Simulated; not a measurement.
# ThAs, PBE0: a self-consistent calculation at fixed positions

Program: an electronic-structure code (development build), plane waves with its own PAW datasets. The cell is a known structure type with other elements put in, at an estimated volume. It was generated, and needn't be a real material.

## Input

Lengths are in Å, energies in eV and positions fractional. Keys for the starting density, mixing and convergence are left out.

```yaml
crystal:
  lattice:
    - [0.0, 2.948604, 2.948604]
    - [2.948604, 0.0, 2.948604]
    - [2.948604, 2.948604, 0.0]
  atoms:
    - { symbol: Th, position: [0.0, 0.0, 0.0] }
    - { symbol: As, position: [0.5, 0.5, 0.5] }
kpoints:
  mp_grid: { grid: [3, 3, 3], shift: [0, 0, 0] }
magnetization:
  spin_polarized: false
scf:
  occupations: { method: fermi_dirac }
hamiltonian:
  pseudopotentials: { kind: paw }
  xc: pbe0
basis:
  ecutwfc: 420
```

## Result

The hybrid ran on the mesh above. Its free energy and density were then corrected to a 5×5×5 mesh, by adding the change that a PBE run showed between the two meshes.

- Free energy: -18092.7253 eV per cell, -9046.3627 eV per atom (its zero depends on the PAW datasets)
- Valence electrons: 27
- k-points at the start of the run: 4
- Spin: not polarised

Electrons near each atom are the smooth valence density's integral over a sphere (radii in Å: Th 1.40, As 1.40). The spheres may overlap, only waves up to 11 Å⁻¹ are summed, and the values aren't ionic charges.

| Atom | Electrons |
|---|---|
| Th 1 | 8.51 |
| As 2 | 14.42 |

Long-wave Fourier components of the smooth valence density, as its integral over the cell times exp(-iG·r), in electrons:

| h k l | d, Å | Re | Im |
|---|---|---|---|
| 0 1 0 | 3.405 | -6.21 | 0.00 |
| 1 0 0 | 3.405 | -6.21 | 0.00 |
| 0 0 1 | 3.405 | -6.21 | 0.00 |
| 1 1 1 | 3.405 | -6.21 | 0.00 |
| 0 1 1 | 2.949 | 13.6 | 0.00 |
| 1 0 1 | 2.949 | 13.6 | 0.00 |
| 1 1 0 | 2.949 | 13.6 | 0.00 |
| 0 1 -1 | 2.085 | 8.68 | 0.00 |
| 1 0 -1 | 2.085 | 8.68 | 0.00 |
| 1 1 2 | 2.085 | 8.68 | 0.00 |
| 1 2 1 | 2.085 | 8.68 | 0.00 |
| 1 -1 0 | 2.085 | 8.68 | 0.00 |
| 2 1 1 | 2.085 | 8.68 | 0.00 |
| 0 2 1 | 1.778 | -5.77 | 0.00 |

This state isn't known to be the ground state.
